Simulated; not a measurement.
# Ge2NdFe2, r2SCAN: a self-consistent calculation at fixed positions

Program: an electronic-structure code (development build), plane waves with its own PAW datasets. The cell is a known structure type with other elements put in, then strained and with its atoms displaced. It was generated, and needn't be a real material.

## Input

Lengths are in Å, energies in eV and positions fractional. Keys for the starting density, mixing and convergence are left out.

```yaml
crystal:
  lattice:
    - [0.101451, 3.887332, -0.054177]
    - [4.187632, 0.101451, -0.043325]
    - [2.201967, 2.066201, -5.50219]
  atoms:
    - { symbol: Ge, position: [0.366808, 0.461256, 0.258217] }
    - { symbol: Ge, position: [0.606672, 0.567913, 0.795295] }
    - { symbol: Nd, position: [0.030056, 0.037124, 0.978471] }
    - { symbol: Fe, position: [0.785255, 0.232709, 0.481812] }
    - { symbol: Fe, position: [0.326407, 0.744533, 0.491031] }
kpoints:
  mp_grid: { grid: [5, 5, 4], shift: [0.5, 0.5, 0.5] }
magnetization:
  spin_polarized: false
scf:
  occupations: { method: fermi_dirac, width: 0.0145 }
  lower_state_search: standard
hamiltonian:
  pseudopotentials: { kind: paw }
  xc: r2scan
basis:
  ecutwfc: 500
```

## Result

- Free energy: -24918.9431 eV per cell, -4983.7886 eV per atom (its zero depends on the PAW datasets)
- Energy extrapolated to zero smearing: -24918.9356 eV per cell
- Valence electrons: 74
- k-points at the start of the run: 50
- Spin: not polarised

Electrons near each atom are the smooth valence density's integral over a sphere (radii in Å: Ge 1.40, Nd 1.40, Fe 1.40). The spheres may overlap, only waves up to 11 Å⁻¹ are summed, and the values aren't ionic charges.

| Atom | Electrons |
|---|---|
| Ge 1 | 13.49 |
| Ge 2 | 13.22 |
| Nd 3 | 11.52 |
| Fe 4 | 15.68 |
| Fe 5 | 15.77 |

Long-wave Fourier components of the smooth valence density, as its integral over the cell times exp(-iG·r), in electrons:

| h k l | d, Å | Re | Im |
|---|---|---|---|
| 0 0 1 | 5.451 | -15.1 | -1.47 |
| 0 1 1 | 3.932 | -2.38 | 1.33 |
| 0 1 0 | 3.880 | -11.5 | -0.03 |
| 1 0 1 | 3.688 | -4.35 | -0.11 |
| 1 0 0 | 3.628 | -10.7 | -1.69 |
| 1 1 1 | 2.919 | 1.83 | -0.63 |
| 1 -1 0 | 2.777 | 2.60 | 12.2 |
| 0 1 2 | 2.771 | 22.1 | -5.79 |
| 0 0 2 | 2.725 | 9.77 | 11.2 |
| 0 1 -1 | 2.717 | 9.06 | -1.74 |
| 1 0 2 | 2.689 | 11.3 | -1.34 |
| 1 0 -1 | 2.619 | 17.2 | 0.09 |
| 1 1 2 | 2.610 | 21.4 | -1.51 |
| 1 1 0 | 2.538 | 32.2 | -7.74 |

This state isn't known to be the ground state.
